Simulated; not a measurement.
# Bi2Se2Tl, LC-ωPBE: a self-consistent calculation at fixed positions

Program: an electronic-structure code (development build), plane waves with its own PAW datasets. The cell is a known structure type with other elements put in, at an estimated volume. It was generated, and needn't be a real material.

## Input

Lengths are in Å, energies in eV and positions fractional. Keys for the starting density, mixing and convergence are left out.

```yaml
crystal:
  lattice:
    - [4.125628, 0.0, 0.0]
    - [-2.062814, 3.572904, 0.0]
    - [-2.062814, 1.190968, 9.57912]
  atoms:
    - { symbol: Bi, position: [0.39806, 0.60194, 0.19418] }
    - { symbol: Bi, position: [0.60194, 0.39806, 0.80582] }
    - { symbol: Se, position: [0.2116, 0.7884, 0.6348] }
    - { symbol: Se, position: [0.7884, 0.2116, 0.3652] }
    - { symbol: Tl, position: [0.0, 0.0, 0.0] }
kpoints:
  mp_grid: { grid: [4, 4, 1], shift: [0, 0, 0] }
magnetization:
  spin_polarized: false
scf:
  occupations: { method: fermi_dirac, width: 0.1119 }
hamiltonian:
  pseudopotentials: { kind: paw }
  xc: lc_wpbe
basis:
  ecutwfc: 420
```

## Result

The hybrid ran on the mesh above. Its free energy and density were then corrected to a 5×5×2 mesh, by adding the change that a PBE run showed between the two meshes.

- Free energy: -47141.3280 eV per cell, -9428.2656 eV per atom (its zero depends on the PAW datasets)
- Valence electrons: 75
- k-points at the start of the run: 7
- Spin: not polarised

Electrons near each atom are the smooth valence density's integral over a sphere (radii in Å: Bi 1.40, Se 1.40, Tl 1.40). The spheres may overlap, only waves up to 11 Å⁻¹ are summed, and the values aren't ionic charges.

| Atom | Electrons |
|---|---|
| Bi 1 | 12.70 |
| Bi 2 | 12.70 |
| Se 3 | 14.85 |
| Se 4 | 14.85 |
| Tl 5 | 11.43 |

Long-wave Fourier components of the smooth valence density, as its integral over the cell times exp(-iG·r), in electrons:

| h k l | d, Å | Re | Im |
|---|---|---|---|
| 0 0 1 | 9.579 | 1.25 | 0.00 |
| 0 0 2 | 4.790 | -10.5 | 0.00 |
| 0 1 0 | 3.546 | -0.82 | 0.00 |
| 1 0 0 | 3.546 | -0.82 | 0.00 |
| 1 -1 -1 | 3.546 | -0.86 | 0.00 |
| 0 1 1 | 3.467 | -7.90 | 0.00 |
| 1 0 -1 | 3.467 | -7.90 | 0.00 |
| 1 -1 0 | 3.467 | -7.95 | 0.00 |
| 0 1 -1 | 3.199 | 6.30 | 0.00 |
| 1 0 1 | 3.199 | 6.30 | 0.00 |
| 1 -1 -2 | 3.199 | 6.23 | 0.00 |
| 0 0 3 | 3.193 | 11.3 | 0.00 |
| 0 1 2 | 3.034 | 43.1 | 0.00 |
| 1 0 -2 | 3.034 | 43.1 | 0.00 |

This state isn't known to be the ground state.
